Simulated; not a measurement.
# Os2Tl4, PBE: a self-consistent calculation at fixed positions

Program: an electronic-structure code (development build), plane waves with its own PAW datasets. The cell is a known structure type with other elements put in, at an estimated volume. It was generated, and needn't be a real material.

## Input

Lengths are in Å, energies in eV and positions fractional. Keys for the starting density, mixing and convergence are left out.

```yaml
crystal:
  lattice:
    - [0.0, 0.0, 5.566932]
    - [3.412184, -3.412184, 2.783466]
    - [3.412184, 3.412184, -2.783466]
  atoms:
    - { symbol: Os, position: [0.25, 0.0, 0.0] }
    - { symbol: Os, position: [0.75, 0.0, 0.0] }
    - { symbol: Tl, position: [0.6608, 0.5, 0.8216] }
    - { symbol: Tl, position: [0.1608, 0.1784, 0.5] }
    - { symbol: Tl, position: [0.3392, 0.5, 0.1784] }
    - { symbol: Tl, position: [0.8392, 0.8216, 0.5] }
kpoints:
  mp_grid: { grid: [4, 4, 4], shift: [0.0, 0.5, 0.5] }
magnetization:
  spin_polarized: false
scf:
  occupations: { method: fermi_dirac, width: 0.0108 }
  lower_state_search: "off"
hamiltonian:
  pseudopotentials: { kind: paw }
  xc: pbe
basis:
  ecutwfc: 420
```

## Result

- Free energy: -68541.3529 eV per cell, -11423.5588 eV per atom (its zero depends on the PAW datasets)
- Energy extrapolated to zero smearing: -68541.3522 eV per cell
- Valence electrons: 84
- k-points at the start of the run: 11
- Spin: not polarised

Electrons near each atom are the smooth valence density's integral over a sphere (radii in Å: Os 1.40, Tl 1.40). The spheres may overlap, only waves up to 11 Å⁻¹ are summed, and the values aren't ionic charges.

| Atom | Electrons |
|---|---|
| Os 1 | 14.69 |
| Os 2 | 14.69 |
| Tl 3 | 11.37 |
| Tl 4 | 11.37 |
| Tl 5 | 11.37 |
| Tl 6 | 11.37 |

Long-wave Fourier components of the smooth valence density, as its integral over the cell times exp(-iG·r), in electrons:

| h k l | d, Å | Re | Im |
|---|---|---|---|
| 0 0 1 | 4.826 | 14.2 | 0.00 |
| 0 1 0 | 4.826 | 14.2 | 0.00 |
| 0 1 1 | 3.412 | 6.88 | 0.00 |
| 0 1 -1 | 3.412 | 6.88 | 0.00 |
| 2 1 -1 | 2.784 | 8.60 | 0.00 |
| 1 0 1 | 2.676 | -18.4 | 0.00 |
| 1 0 -2 | 2.676 | 18.4 | 0.00 |
| 1 1 1 | 2.676 | 18.4 | 0.00 |
| 1 1 -2 | 2.676 | -18.4 | 0.00 |
| 1 2 0 | 2.676 | -18.4 | 0.00 |
| 1 2 -1 | 2.676 | 18.4 | 0.00 |
| 1 -1 0 | 2.676 | 18.4 | 0.00 |
| 1 -1 -1 | 2.676 | -18.4 | 0.00 |
| 0 0 2 | 2.413 | 17.6 | 0.00 |

This state isn't known to be the ground state.
